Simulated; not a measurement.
# RbSn3, PBE: a self-consistent calculation at fixed positions

Program: an electronic-structure code (development build), plane waves with its own PAW datasets. The cell is a known structure type with other elements put in, then strained and with its atoms displaced. It was generated, and needn't be a real material.

## Input

Lengths are in Å, energies in eV and positions fractional. Keys for the starting density, mixing and convergence are left out.

```yaml
crystal:
  lattice:
    - [4.789626, -0.116588, 0.140294]
    - [-0.116588, 4.839699, 0.09083]
    - [0.140294, 0.09083, 4.833371]
  atoms:
    - { symbol: Rb, position: [0.974665, 0.957628, 0.008089] }
    - { symbol: Sn, position: [0.99797, 0.583543, 0.477576] }
    - { symbol: Sn, position: [0.561625, 0.084988, 0.598046] }
    - { symbol: Sn, position: [0.547432, 0.577326, 0.991015] }
kpoints:
  mp_grid: { grid: [4, 4, 4], shift: [0.0, 0.0, 0.0] }
magnetization:
  spin_polarized: false
scf:
  occupations: { method: fermi_dirac, width: 0.032 }
  lower_state_search: "off"
hamiltonian:
  pseudopotentials: { kind: paw }
  xc: pbe
basis:
  ecutwfc: 420
```

## Result

- Free energy: -21337.6680 eV per cell, -5334.4170 eV per atom (its zero depends on the PAW datasets)
- Energy extrapolated to zero smearing: -21337.6640 eV per cell
- Valence electrons: 51
- k-points at the start of the run: 36
- Spin: not polarised

Electrons near each atom are the smooth valence density's integral over a sphere (radii in Å: Rb 1.40, Sn 1.40). The spheres may overlap, only waves up to 11 Å⁻¹ are summed, and the values aren't ionic charges.

| Atom | Electrons |
|---|---|
| Rb 1 | 7.71 |
| Sn 2 | 12.19 |
| Sn 3 | 12.20 |
| Sn 4 | 12.23 |

Long-wave Fourier components of the smooth valence density, as its integral over the cell times exp(-iG·r), in electrons:

| h k l | d, Å | Re | Im |
|---|---|---|---|
| 0 1 0 | 4.833 | -3.62 | 6.75 |
| 0 0 1 | 4.824 | -2.53 | 5.10 |
| 1 0 0 | 4.779 | -3.41 | 8.50 |
| 1 0 1 | 3.501 | -8.15 | -6.43 |
| 1 -1 0 | 3.486 | -3.03 | -4.84 |
| 0 1 1 | 3.484 | 1.21 | 9.78 |
| 0 1 -1 | 3.348 | -5.02 | -0.19 |
| 1 1 0 | 3.316 | -2.56 | 6.98 |
| 1 0 -1 | 3.298 | -3.87 | 7.13 |
| 1 -1 1 | 2.846 | 24.2 | 2.63 |
| 1 1 1 | 2.825 | 16.6 | -14.3 |
| 1 -1 -1 | 2.806 | 23.9 | 9.02 |
| 1 1 -1 | 2.649 | 20.4 | -10.4 |
| 0 2 0 | 2.416 | 12.6 | -15.4 |

This state isn't known to be the ground state.
